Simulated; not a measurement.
# Na5ReN6, r2SCAN: a self-consistent calculation at fixed positions

Program: an electronic-structure code (development build), plane waves with its own PAW datasets. The cell is disordered. It was generated, and needn't be a real material.

## Input

Lengths are in Å, energies in eV and positions fractional. Keys for the starting density, mixing and convergence are left out.

```yaml
crystal:
  lattice:
    - [5.075477, 0.021703, -0.317557]
    - [0.599938, 5.43896, -0.474522]
    - [-0.236567, -0.053475, 4.919599]
  atoms:
    - { symbol: Na, position: [0.340583, 0.46913, 0.467942] }
    - { symbol: Na, position: [0.997262, 0.819437, 0.711379] }
    - { symbol: Na, position: [0.782309, 0.516578, 0.008833] }
    - { symbol: Na, position: [0.482821, 0.022395, 0.662117] }
    - { symbol: Na, position: [0.88014, 0.251426, 0.477226] }
    - { symbol: Re, position: [0.162759, 0.875168, 0.236274] }
    - { symbol: "N", position: [0.511897, 0.935082, 0.083541] }
    - { symbol: "N", position: [0.559588, 0.249658, 0.149307] }
    - { symbol: "N", position: [0.750915, 0.892463, 0.335336] }
    - { symbol: "N", position: [0.715008, 0.628197, 0.432063] }
    - { symbol: "N", position: [0.406859, 0.700377, 0.846998] }
    - { symbol: "N", position: [0.139302, 0.276036, 0.114917] }
kpoints:
  mp_grid: { grid: [4, 4, 4], shift: [0.0, 0.0, 0.5] }
magnetization:
  spin_polarized: false
scf:
  occupations: { method: gaussian, width: 0.0362 }
  lower_state_search: "off"
hamiltonian:
  pseudopotentials: { kind: paw }
  xc: r2scan
basis:
  ecutwfc: 500
```

## Result

- Free energy: -20615.5197 eV per cell, -1717.9600 eV per atom (its zero depends on the PAW datasets)
- Energy extrapolated to zero smearing: -20615.5194 eV per cell
- Valence electrons: 90
- k-points at the start of the run: 32
- Spin: not polarised

Electrons near each atom are the smooth valence density's integral over a sphere (radii in Å: Na 1.40, Re 1.40, N 1.02). The spheres may overlap, only waves up to 11 Å⁻¹ are summed, and the values aren't ionic charges.

| Atom | Electrons |
|---|---|
| Na 1 | 8.89 |
| Na 2 | 8.98 |
| Na 3 | 8.94 |
| Na 4 | 8.83 |
| Na 5 | 8.87 |
| Re 6 | 13.67 |
| N 7 | 4.85 |
| N 8 | 4.53 |
| N 9 | 4.94 |
| N 10 | 4.77 |
| N 11 | 4.64 |
| N 12 | 4.50 |

Long-wave Fourier components of the smooth valence density, as its integral over the cell times exp(-iG·r), in electrons:

| h k l | d, Å | Re | Im |
|---|---|---|---|
| 0 1 0 | 5.431 | 6.29 | 9.26 |
| 1 0 0 | 5.024 | -0.83 | 0.30 |
| 0 0 1 | 4.875 | -6.61 | -11.1 |
| 1 1 0 | 3.906 | 4.10 | -3.61 |
| 0 1 -1 | 3.803 | 3.32 | 3.06 |
| 1 0 -1 | 3.687 | 0.05 | 3.58 |
| 1 -1 0 | 3.504 | -4.21 | -8.79 |
| 0 1 1 | 3.475 | -6.32 | 3.49 |
| 1 0 1 | 3.337 | -3.45 | -3.08 |
| 1 1 -1 | 3.285 | -0.89 | -4.58 |
| 1 -1 -1 | 2.860 | -3.01 | -7.18 |
| 1 1 1 | 2.856 | -9.10 | -14.0 |
| 1 -1 1 | 2.830 | -3.90 | -14.4 |
| 0 2 0 | 2.716 | 2.18 | 13.0 |

This state isn't known to be the ground state.
